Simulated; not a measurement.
# EuZn2Mg2, PBE0: a self-consistent calculation at fixed positions

Program: an electronic-structure code (development build), plane waves with its own PAW datasets. The cell is a known structure type with other elements put in, at an estimated volume. It was generated, and needn't be a real material.

## Input

Lengths are in Å, energies in eV and positions fractional. Keys for the starting density, mixing and convergence are left out.

```yaml
crystal:
  lattice:
    - [4.270675, 0.0, 0.0]
    - [-2.135337, 3.698516, 0.0]
    - [0.0, 0.0, 7.01382]
  atoms:
    - { symbol: Eu, position: [0.0, 0.0, 0.0], spin: 7.0 }
    - { symbol: Zn, position: [0.6667, 0.3333, 0.24992], spin: 0.0 }
    - { symbol: Zn, position: [0.3333, 0.6667, 0.75008], spin: 0.0 }
    - { symbol: Mg, position: [0.6667, 0.3333, 0.6276], spin: 0.0 }
    - { symbol: Mg, position: [0.3333, 0.6667, 0.3724], spin: 0.0 }
kpoints:
  mp_grid: { grid: [3, 3, 2], shift: [0, 0, 0] }
magnetization:
  spin_polarized: true
scf:
  occupations: { method: methfessel_paxton, width: 0.1176 }
hamiltonian:
  pseudopotentials: { kind: paw }
  xc: pbe0
basis:
  ecutwfc: 420
```

## Result

The hybrid ran on the mesh above. Its free energy and density were then corrected to a 5×5×3 mesh, by adding the change that a PBE run showed between the two meshes.

- Free energy: -19252.7102 eV per cell, -3850.5420 eV per atom (its zero depends on the PAW datasets)
- Valence electrons: 61
- k-points at the start of the run: 8
- Spin: collinear
- Total spin moment of the cell: about 7.2 μB

Electrons near each atom are the smooth valence density's integral over a sphere (radii in Å: Eu 1.40, Zn 1.40, Mg 1.40). The spheres may overlap, only waves up to 11 Å⁻¹ are summed, and the values aren't ionic charges. The spin moments are the program's own, from other spheres that don't overlap.

| Atom | Electrons | Spin moment, μB |
|---|---|---|
| Eu 1 | 14.88 | 6.89 |
| Zn 2 | 11.38 | 0.02 |
| Zn 3 | 11.38 | 0.02 |
| Mg 4 | 9.10 | 0.01 |
| Mg 5 | 9.10 | 0.01 |

Long-wave Fourier components of the smooth valence density, as its integral over the cell times exp(-iG·r), in electrons:

| h k l | d, Å | Re | Im |
|---|---|---|---|
| 0 0 1 | 7.014 | 2.25 | 0.00 |
| 1 0 0 | 3.699 | -5.67 | 0.00 |
| 0 1 0 | 3.699 | -5.67 | 0.00 |
| 1 -1 0 | 3.699 | -5.69 | 0.00 |
| 0 0 2 | 3.507 | -7.68 | 0.00 |
| 1 0 1 | 3.272 | 21.6 | 0.00 |
| 1 0 -1 | 3.272 | 9.37 | 0.00 |
| 0 1 1 | 3.272 | 9.37 | 0.00 |
| 0 1 -1 | 3.272 | 21.6 | 0.00 |
| 1 -1 1 | 3.272 | 9.39 | 0.00 |
| 1 -1 -1 | 3.272 | 21.6 | 0.00 |
| 0 1 2 | 2.545 | 4.93 | 0.00 |
| 0 1 -2 | 2.545 | 27.5 | 0.00 |
| 1 0 2 | 2.545 | 27.5 | 0.00 |

This state isn't known to be the ground state.
